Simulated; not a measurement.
# Ni8P4Yb2, r2SCAN: a self-consistent calculation at fixed positions

Program: an electronic-structure code (development build), plane waves with its own PAW datasets. The cell matches entry 1521471 of the Crystallography Open Database, at 0.983 times its volume per atom.

## Input

Lengths are in Å, energies in eV and positions fractional. Keys for the starting density, mixing and convergence are left out.

```yaml
crystal:
  lattice:
    - [7.013074, 0.0, 0.0]
    - [0.0, 7.013074, 0.0]
    - [0.0, 0.0, 3.567943]
  atoms:
    - { symbol: Ni, position: [0.3367, 0.0867, 0.0] }
    - { symbol: Ni, position: [0.4133, 0.8367, 0.5] }
    - { symbol: Ni, position: [0.6633, 0.9133, 0.0] }
    - { symbol: Ni, position: [0.5867, 0.1633, 0.5] }
    - { symbol: Ni, position: [0.8367, 0.4133, 0.5] }
    - { symbol: Ni, position: [0.9133, 0.6633, 0.0] }
    - { symbol: Ni, position: [0.1633, 0.5867, 0.5] }
    - { symbol: Ni, position: [0.0867, 0.3367, 0.0] }
    - { symbol: P, position: [0.2126, 0.7874, 0.0] }
    - { symbol: P, position: [0.7126, 0.7126, 0.5] }
    - { symbol: P, position: [0.7874, 0.2126, 0.0] }
    - { symbol: P, position: [0.2874, 0.2874, 0.5] }
    - { symbol: Yb, position: [0.0, 0.0, 0.5] }
    - { symbol: Yb, position: [0.5, 0.5, 0.0] }
kpoints:
  mp_grid: { grid: [3, 3, 5], shift: [0.5, 0.5, 0.0] }
magnetization:
  spin_polarized: false
scf:
  occupations: { method: cold, width: 0.0417 }
  lower_state_search: standard
hamiltonian:
  pseudopotentials: { kind: paw }
  xc: r2scan
basis:
  ecutwfc: 500
```

## Result

- Free energy: -77421.9278 eV per cell, -5530.1377 eV per atom (its zero depends on the PAW datasets)
- Energy extrapolated to zero smearing: -77421.9274 eV per cell
- Valence electrons: 212
- k-points at the start of the run: 9
- Spin: not polarised

Electrons near each atom are the smooth valence density's integral over a sphere (radii in Å: Ni 1.38, P 1.39, Yb 1.40). The spheres may overlap, only waves up to 11 Å⁻¹ are summed, and the values aren't ionic charges.

| Atom | Electrons |
|---|---|
| Ni 1 | 18.14 |
| Ni 2 | 18.14 |
| Ni 3 | 18.14 |
| Ni 4 | 18.14 |
| Ni 5 | 18.14 |
| Ni 6 | 18.14 |
| Ni 7 | 18.14 |
| Ni 8 | 18.14 |
| P 9 | 5.20 |
| P 10 | 5.20 |
| P 11 | 5.20 |
| P 12 | 5.20 |
| Yb 13 | 22.28 |
| Yb 14 | 22.28 |

Long-wave Fourier components of the smooth valence density, as its integral over the cell times exp(-iG·r), in electrons:

| h k l | d, Å | Re | Im |
|---|---|---|---|
| 1 1 0 | 4.959 | -15.5 | 0.00 |
| 1 -1 0 | 4.959 | -15.5 | 0.00 |
| 0 2 0 | 3.506 | 27.4 | 0.00 |
| 2 0 0 | 3.506 | 27.4 | 0.00 |
| 0 1 1 | 3.180 | -13.2 | 0.00 |
| 0 1 -1 | 3.180 | -13.2 | 0.00 |
| 1 0 1 | 3.180 | -13.2 | 0.00 |
| 1 0 -1 | 3.180 | -13.2 | 0.00 |
| 1 2 0 | 3.136 | -13.3 | 0.00 |
| 1 -2 0 | 3.136 | 13.3 | 0.00 |
| 2 1 0 | 3.136 | -13.3 | 0.00 |
| 2 -1 0 | 3.136 | 13.3 | 0.00 |
| 1 1 1 | 2.896 | -41.3 | 0.00 |
| 1 1 -1 | 2.896 | -41.3 | 0.00 |

This state isn't known to be the ground state.
